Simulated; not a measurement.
# HgClO2, revPBE0: a self-consistent calculation at fixed positions

Program: an electronic-structure code (development build), plane waves with its own PAW datasets. The system is an isolated atom, molecule or cluster in a periodic box.

## Input

Lengths are in Å, energies in eV and positions fractional. Keys for the starting density, mixing and convergence are left out.

```yaml
crystal:
  lattice:
    - [13.030626, 0.0, 0.0]
    - [0.0, 13.030626, 0.0]
    - [0.0, 0.0, 13.030626]
  atoms:
    - { symbol: Hg, position: [0.5, 0.5, 0.5] }
    - { symbol: Cl, position: [0.665079406, 0.5, 0.5] }
    - { symbol: O, position: [0.436696413, 0.609645028, 0.5] }
    - { symbol: O, position: [0.436696413, 0.390354972, 0.5] }
kpoints:
  mp_grid: { grid: [1, 1, 1], shift: [0, 0, 0] }
magnetization:
  spin_polarized: false
scf:
  occupations: { method: gaussian, width: 0.0141 }
hamiltonian:
  pseudopotentials: { kind: paw }
  xc: revpbe0
total_charge: 1
basis:
  ecutwfc: 420
```

## Result

- Free energy: -16019.7541 eV per cell, -4004.9385 eV per atom (its zero depends on the PAW datasets)
- Valence electrons: 38
- k-points at the start of the run: 1
- Spin: not polarised

Electrons near each atom are the smooth valence density's integral over a sphere (radii in Å: Hg 1.40, Cl 1.28, O 0.95). The spheres may overlap, only waves up to 11 Å⁻¹ are summed, and the values aren't ionic charges.

| Atom | Electrons |
|---|---|
| Hg 1 | 20.20 |
| Cl 2 | 6.16 |
| O 3 | 5.69 |
| O 4 | 5.69 |

Long-wave Fourier components of the smooth valence density, as its integral over the cell times exp(-iG·r), in electrons:

| h k l | d, Å | Re | Im |
|---|---|---|---|
| 0 0 1 | 13.031 | -37.0 | 0.00 |
| 0 1 0 | 13.031 | -34.3 | 0.00 |
| 1 0 0 | 13.031 | -33.0 | 1.04 |
| 0 1 1 | 9.214 | 33.4 | 0.00 |
| 0 1 -1 | 9.214 | 33.4 | 0.00 |
| 1 0 1 | 9.214 | 32.2 | -0.92 |
| 1 0 -1 | 9.214 | 32.2 | -0.92 |
| 1 1 0 | 9.214 | 29.7 | -1.95 |
| 1 -1 0 | 9.214 | 29.7 | -1.95 |
| 1 1 1 | 7.523 | -29.0 | 1.81 |
| 1 1 -1 | 7.523 | -29.0 | 1.81 |
| 1 -1 1 | 7.523 | -29.0 | 1.81 |
| 1 -1 -1 | 7.523 | -29.0 | 1.81 |
| 0 0 2 | 6.515 | 34.3 | 0.00 |

This state isn't known to be the ground state.
